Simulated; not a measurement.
# MnInNi2, a composed functional: a self-consistent calculation at fixed positions

Program: an electronic-structure code (development build), plane waves with its own PAW datasets. The cell is strained, with displaced atoms. It was generated, and needn't be a real material.

## Input

Lengths are in Å, energies in eV and positions fractional. Keys for the starting density, mixing and convergence are left out.

```yaml
crystal:
  lattice:
    - [-0.008122, 3.03297, 2.982943]
    - [2.950687, 0.038062, 2.936759]
    - [2.970093, 3.006191, 0.018657]
  atoms:
    - { symbol: Mn, position: [0.487293, 0.543638, 0.477224] }
    - { symbol: In, position: [0.985795, 0.967323, 0.047887] }
    - { symbol: Ni, position: [0.254085, 0.23001, 0.285964] }
    - { symbol: Ni, position: [0.759767, 0.729712, 0.769904] }
kpoints:
  mp_grid: { grid: [5, 5, 5], shift: [0.0, 0.5, 0.0] }
magnetization:
  spin_polarized: false
scf:
  occupations: { method: gaussian, width: 0.2932 }
  lower_state_search: "off"
hamiltonian:
  pseudopotentials: { kind: paw }
  xc: { exchange: { slater: 0.55, rpw86: 0.45 }, correlation: pbesol }
basis:
  ecutwfc: 420
```

## Result

- Free energy: -20995.4667 eV per cell, -5248.8667 eV per atom (its zero depends on the PAW datasets)
- Energy extrapolated to zero smearing: -20995.2775 eV per cell
- Valence electrons: 64
- k-points at the start of the run: 63
- Spin: not polarised

Electrons near each atom are the smooth valence density's integral over a sphere (radii in Å: Mn 1.40, In 1.40, Ni 1.38). The spheres may overlap, only waves up to 11 Å⁻¹ are summed, and the values aren't ionic charges.

| Atom | Electrons |
|---|---|
| Mn 1 | 14.64 |
| In 2 | 11.99 |
| Ni 3 | 17.90 |
| Ni 4 | 17.89 |

Long-wave Fourier components of the smooth valence density, as its integral over the cell times exp(-iG·r), in electrons:

| h k l | d, Å | Re | Im |
|---|---|---|---|
| 1 0 0 | 3.462 | -2.27 | -0.16 |
| 1 1 1 | 3.450 | -1.81 | 0.43 |
| 0 0 1 | 3.421 | -4.49 | -3.85 |
| 0 1 0 | 3.391 | -2.58 | 4.74 |
| 1 0 1 | 3.000 | -9.06 | 6.68 |
| 0 1 1 | 2.964 | -9.35 | -0.75 |
| 1 1 0 | 2.950 | -9.73 | -2.09 |
| 2 1 1 | 2.127 | 34.8 | -2.33 |
| 1 1 2 | 2.113 | 33.7 | -6.58 |
| 1 -1 0 | 2.104 | 33.8 | -1.56 |
| 1 0 -1 | 2.101 | 34.0 | 4.27 |
| 1 2 1 | 2.081 | 33.8 | -0.76 |
| 0 1 -1 | 2.081 | 32.0 | 5.68 |
| 2 1 2 | 1.816 | -3.85 | -1.65 |

This state isn't known to be the ground state.
